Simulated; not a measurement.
# Fe2B2O6, PBE +U: a self-consistent calculation at fixed positions

Program: an electronic-structure code (development build), plane waves with its own PAW datasets. The cell is strained, with displaced atoms. It was generated, and needn't be a real material.

## Input

Lengths are in Å, energies in eV and positions fractional. Keys for the starting density, mixing and convergence are left out.

```yaml
crystal:
  lattice:
    - [4.591394, 0.031879, -0.037024]
    - [-2.268089, 3.955016, 0.071155]
    - [-0.057057, -2.583842, 4.910137]
  symmetry: { detect: false, time_reversal: true }
  atoms:
    - { symbol: Fe, position: [0.996026, 0.99812, 0.004895], spin: 4.0 }
    - { symbol: Fe, position: [0.492958, 0.013756, 0.505816], spin: 4.0 }
    - { symbol: B, position: [0.255196, 0.495849, 0.734109] }
    - { symbol: B, position: [0.737482, 0.492868, 0.238936] }
    - { symbol: O, position: [0.56524, 0.52072, 0.750384] }
    - { symbol: O, position: [0.266219, 0.830656, 0.755124] }
    - { symbol: O, position: [0.977654, 0.220238, 0.755728] }
    - { symbol: O, position: [0.457926, 0.506043, 0.257696] }
    - { symbol: O, position: [0.750462, 0.210344, 0.240503] }
    - { symbol: O, position: [0.051495, 0.789865, 0.238281] }
kpoints:
  mp_grid: { grid: [5, 5, 4], shift: [0.0, 0.5, 0.0] }
magnetization:
  spin_polarized: true
scf:
  occupations: { method: gaussian, width: 0.0606 }
  lower_state_search: standard
hamiltonian:
  pseudopotentials: { kind: paw }
  xc: pbe
  hubbard:
    projectors: all-electron-ortho-atomic
    sites:
      - { species: Fe, l: d, u_eff: 4.45 }
      - { species: O, l: p, u_eff: 0.0 }
    v: [{ species: [Fe, O], l: [d, p], v: 1.48, r_cut: 2.336 }]
basis:
  ecutwfc: 420
```

## Result

- Free energy: -12678.1499 eV per cell, -1267.8150 eV per atom (its zero depends on the PAW datasets)
- Energy extrapolated to zero smearing: -12678.1499 eV per cell
- Valence electrons: 74
- k-points at the start of the run: 51
- Spin: collinear
- Total spin moment of the cell: about 0.0 μB

Electrons near each atom are the smooth valence density's integral over a sphere (radii in Å: Fe 1.40, B 1.15, O 0.95). The spheres may overlap, only waves up to 11 Å⁻¹ are summed, and the values aren't ionic charges. The spin moments are the program's own, from other spheres that don't overlap.

| Atom | Electrons | Spin moment, μB |
|---|---|---|
| Fe 1 | 15.71 | 3.83 |
| Fe 2 | 15.55 | -3.81 |
| B 3 | 5.25 | 0.00 |
| B 4 | 5.70 | 0.00 |
| O 5 | 5.92 | 0.00 |
| O 6 | 5.84 | -0.04 |
| O 7 | 5.93 | 0.00 |
| O 8 | 5.94 | 0.00 |
| O 9 | 5.95 | 0.02 |
| O 10 | 5.89 | 0.01 |

Long-wave Fourier components of the smooth valence density, as its integral over the cell times exp(-iG·r), in electrons:

| h k l | d, Å | Re | Im |
|---|---|---|---|
| 0 0 1 | 4.944 | 0.80 | 0.07 |
| 1 0 0 | 3.860 | -0.39 | -0.41 |
| 1 -1 0 | 3.843 | 0.26 | -2.08 |
| 0 1 -1 | 3.810 | 0.51 | 0.20 |
| 0 1 0 | 3.539 | 17.1 | -0.72 |
| 1 0 -1 | 3.521 | 17.5 | 1.95 |
| 1 -1 1 | 3.448 | 16.5 | 1.34 |
| 1 -1 -1 | 2.740 | 25.7 | 1.10 |
| 1 0 1 | 2.718 | 27.3 | 0.27 |
| 0 1 -2 | 2.675 | 26.0 | 0.73 |
| 0 0 2 | 2.472 | -5.27 | -1.73 |
| 0 1 1 | 2.407 | 0.51 | 1.73 |
| 1 0 -2 | 2.383 | -0.19 | 0.43 |
| 1 -1 2 | 2.342 | -0.79 | 0.02 |

This state isn't known to be the ground state.
